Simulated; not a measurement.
# ScGe2, a composed functional: a self-consistent calculation at fixed positions

Program: an electronic-structure code (development build), plane waves with its own PAW datasets. The cell is a known structure type with other elements put in, at an estimated volume, with no exact symmetry. It was generated, and needn't be a real material.

## Input

Lengths are in Å, energies in eV and positions fractional. Keys for the starting density, mixing and convergence are left out.

```yaml
crystal:
  lattice:
    - [1.82214071, 3.23658672, -0.01952113]
    - [-1.84203023, 3.24807044, -0.0509627]
    - [0.03324593, -0.04302927, 3.88426098]
  atoms:
    - { symbol: Sc, position: [0.97002, 0.003835, 0.000368] }
    - { symbol: Ge, position: [0.332251, 0.360565, 0.490623] }
    - { symbol: Ge, position: [0.612298, 0.715001, 0.500945] }
kpoints:
  mp_grid: { grid: [6, 6, 5], shift: [0.5, 0.5, 0.0] }
magnetization:
  spin_polarized: false
scf:
  occupations: { method: fermi_dirac, width: 0.0482 }
  lower_state_search: "off"
hamiltonian:
  pseudopotentials: { kind: paw }
  xc:
    exchange: { pbe: { weight: 1.0, kappa: 0.762, mu: 0.1382 } }
    correlation: lda
basis:
  ecutwfc: 420
```

## Result

- Free energy: -10712.9773 eV per cell, -3570.9924 eV per atom (its zero depends on the PAW datasets)
- Energy extrapolated to zero smearing: -10712.9685 eV per cell
- Valence electrons: 39
- k-points at the start of the run: 90
- Spin: not polarised

Electrons near each atom are the smooth valence density's integral over a sphere (radii in Å: Sc 1.40, Ge 1.40). The spheres may overlap, only waves up to 11 Å⁻¹ are summed, and the values aren't ionic charges.

| Atom | Electrons |
|---|---|
| Sc 1 | 9.72 |
| Ge 2 | 14.09 |
| Ge 3 | 14.09 |

Long-wave Fourier components of the smooth valence density, as its integral over the cell times exp(-iG·r), in electrons:

| h k l | d, Å | Re | Im |
|---|---|---|---|
| 0 0 1 | 3.883 | -14.3 | -0.60 |
| 1 1 0 | 3.242 | -1.59 | 1.67 |
| 0 1 0 | 3.198 | -1.92 | 1.96 |
| 1 0 0 | 3.182 | -6.07 | -0.97 |
| 1 1 -1 | 2.516 | 11.9 | 0.32 |
| 0 1 -1 | 2.500 | 13.2 | -2.23 |
| 1 0 1 | 2.466 | 15.5 | 3.07 |
| 1 1 1 | 2.462 | 12.7 | 0.58 |
| 1 0 -1 | 2.456 | 16.4 | 2.67 |
| 0 1 1 | 2.438 | 12.0 | -1.60 |
| 0 0 2 | 1.942 | 18.1 | 0.73 |
| 1 2 0 | 1.866 | 16.8 | -3.55 |
| 2 1 0 | 1.857 | 16.6 | 2.73 |
| 1 -1 0 | 1.832 | 15.6 | 6.02 |

This state isn't known to be the ground state.
